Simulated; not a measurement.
# Lu2Br2O2, PBE: a self-consistent calculation at fixed positions

Program: an electronic-structure code (development build), plane waves with its own PAW datasets. The cell matches entry 2214421 of the Crystallography Open Database, at 1.019 times its volume per atom.

## Input

Lengths are in Å, energies in eV and positions fractional. Keys for the starting density, mixing and convergence are left out.

```yaml
crystal:
  lattice:
    - [3.788187, 0.0, 0.0]
    - [0.0, 3.788187, 0.0]
    - [0.0, 0.0, 8.406342]
  atoms:
    - { symbol: Lu, position: [0.75, 0.75, 0.36724] }
    - { symbol: Lu, position: [0.25, 0.25, 0.63276] }
    - { symbol: Br, position: [0.25, 0.25, 0.1718] }
    - { symbol: Br, position: [0.75, 0.75, 0.8282] }
    - { symbol: O, position: [0.75, 0.25, 0.5] }
    - { symbol: O, position: [0.25, 0.75, 0.5] }
kpoints:
  mp_grid: { grid: [5, 5, 2], shift: [0.5, 0.5, 0.5] }
magnetization:
  spin_polarized: false
scf:
  occupations: { method: cold, width: 0.0163 }
  lower_state_search: "off"
hamiltonian:
  pseudopotentials: { kind: paw }
  xc: pbe
basis:
  ecutwfc: 420
```

## Result

- Free energy: -36178.0202 eV per cell, -6029.6700 eV per atom (its zero depends on the PAW datasets)
- Energy extrapolated to zero smearing: -36178.0202 eV per cell
- Valence electrons: 76
- k-points at the start of the run: 6
- Spin: not polarised

Electrons near each atom are the smooth valence density's integral over a sphere (radii in Å: Lu 1.40, Br 1.40, O 0.95). The spheres may overlap, only waves up to 11 Å⁻¹ are summed, and the values aren't ionic charges.

| Atom | Electrons |
|---|---|
| Lu 1 | 23.02 |
| Lu 2 | 23.02 |
| Br 3 | 6.11 |
| Br 4 | 6.11 |
| O 5 | 5.80 |
| O 6 | 5.80 |

Long-wave Fourier components of the smooth valence density, as its integral over the cell times exp(-iG·r), in electrons:

| h k l | d, Å | Re | Im |
|---|---|---|---|
| 0 0 1 | 8.406 | -37.2 | 0.00 |
| 0 0 2 | 4.203 | 1.85 | 0.00 |
| 0 1 1 | 3.454 | 20.9 | 0.00 |
| 0 1 -1 | 3.454 | -20.9 | 0.00 |
| 1 0 1 | 3.454 | 20.9 | 0.00 |
| 1 0 -1 | 3.454 | -20.9 | 0.00 |
| 0 1 2 | 2.814 | -37.2 | 0.00 |
| 0 1 -2 | 2.814 | 37.2 | 0.00 |
| 1 0 2 | 2.814 | -37.2 | 0.00 |
| 1 0 -2 | 2.814 | 37.2 | 0.00 |
| 0 0 3 | 2.802 | 13.0 | 0.00 |
| 1 1 0 | 2.679 | -28.0 | 0.00 |
| 1 -1 0 | 2.679 | 28.0 | 0.00 |
| 1 1 1 | 2.552 | 10.9 | 0.00 |

This state isn't known to be the ground state.
